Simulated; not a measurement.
# F6Rb3Y, a composed functional: a self-consistent calculation at fixed positions

Program: an electronic-structure code (development build), plane waves with its own PAW datasets. The cell is strained, with displaced atoms. It was generated, and needn't be a real material.

## Input

Lengths are in Å, energies in eV and positions fractional. Keys for the starting density, mixing and convergence are left out.

```yaml
crystal:
  lattice:
    - [0.086599, 6.466323, -0.025924]
    - [6.660989, 0.086599, -0.015032]
    - [3.384581, 3.295063, -4.730091]
  atoms:
    - { symbol: F, position: [0.199317, 0.22307, 0.584894] }
    - { symbol: F, position: [0.793849, 0.787352, 0.422972] }
    - { symbol: Rb, position: [0.737903, 0.266669, 0.484721] }
    - { symbol: Rb, position: [0.250301, 0.744008, 0.497406] }
    - { symbol: Rb, position: [0.499231, 0.511875, 0.000221] }
    - { symbol: F, position: [0.004737, 0.297439, 0.002646] }
    - { symbol: F, position: [0.289238, 0.997316, 0.006912] }
    - { symbol: F, position: [0.993752, 0.708234, 0.014703] }
    - { symbol: F, position: [0.700932, 0.005089, 0.986648] }
    - { symbol: "Y", position: [0.004459, 0.019888, 0.984006] }
kpoints:
  mp_grid: { grid: [4, 4, 4], shift: [0.5, 0.5, 0.0] }
magnetization:
  spin_polarized: false
scf:
  occupations: { method: fermi_dirac, width: 0.0118 }
  lower_state_search: "off"
hamiltonian:
  pseudopotentials: { kind: paw }
  xc:
    exchange: { pbe: { weight: 1.0, kappa: 1.219, mu: 0.1292 } }
    correlation: { pbe: { weight: 1.0, beta: 0.0442 } }
basis:
  ecutwfc: 420
```

## Result

- Free energy: -18293.7248 eV per cell, -1829.3725 eV per atom (its zero depends on the PAW datasets)
- Energy extrapolated to zero smearing: -18293.7248 eV per cell
- Valence electrons: 80
- k-points at the start of the run: 32
- Spin: not polarised

Electrons near each atom are the smooth valence density's integral over a sphere (radii in Å: F 0.96, Rb 1.40, Y 1.40). The spheres may overlap, only waves up to 11 Å⁻¹ are summed, and the values aren't ionic charges.

| Atom | Electrons |
|---|---|
| F 1 | 6.80 |
| F 2 | 6.73 |
| Rb 3 | 7.49 |
| Rb 4 | 7.48 |
| Rb 5 | 7.45 |
| F 6 | 6.80 |
| F 7 | 6.80 |
| F 8 | 6.77 |
| F 9 | 6.78 |
| Y 10 | 10.45 |

Long-wave Fourier components of the smooth valence density, as its integral over the cell times exp(-iG·r), in electrons:

| h k l | d, Å | Re | Im |
|---|---|---|---|
| 0 1 1 | 5.449 | 16.3 | 0.48 |
| 0 1 0 | 5.426 | 13.0 | -0.56 |
| 1 0 1 | 5.350 | 14.3 | -0.29 |
| 1 0 0 | 5.311 | 14.7 | -0.19 |
| 0 0 1 | 4.710 | 16.1 | -0.11 |
| 1 1 1 | 4.701 | 6.75 | -1.99 |
| 1 -1 0 | 4.579 | 7.25 | 0.82 |
| 1 1 2 | 3.342 | 2.82 | 1.72 |
| 0 2 1 | 3.330 | 33.4 | -1.80 |
| 1 1 0 | 3.312 | 3.13 | -1.07 |
| 1 -1 1 | 3.287 | 1.48 | 2.21 |
| 1 -1 -1 | 3.279 | 5.08 | -0.49 |
| 2 0 1 | 3.232 | 33.2 | 0.41 |
| 1 2 2 | 2.858 | -8.71 | 0.95 |

This state isn't known to be the ground state.
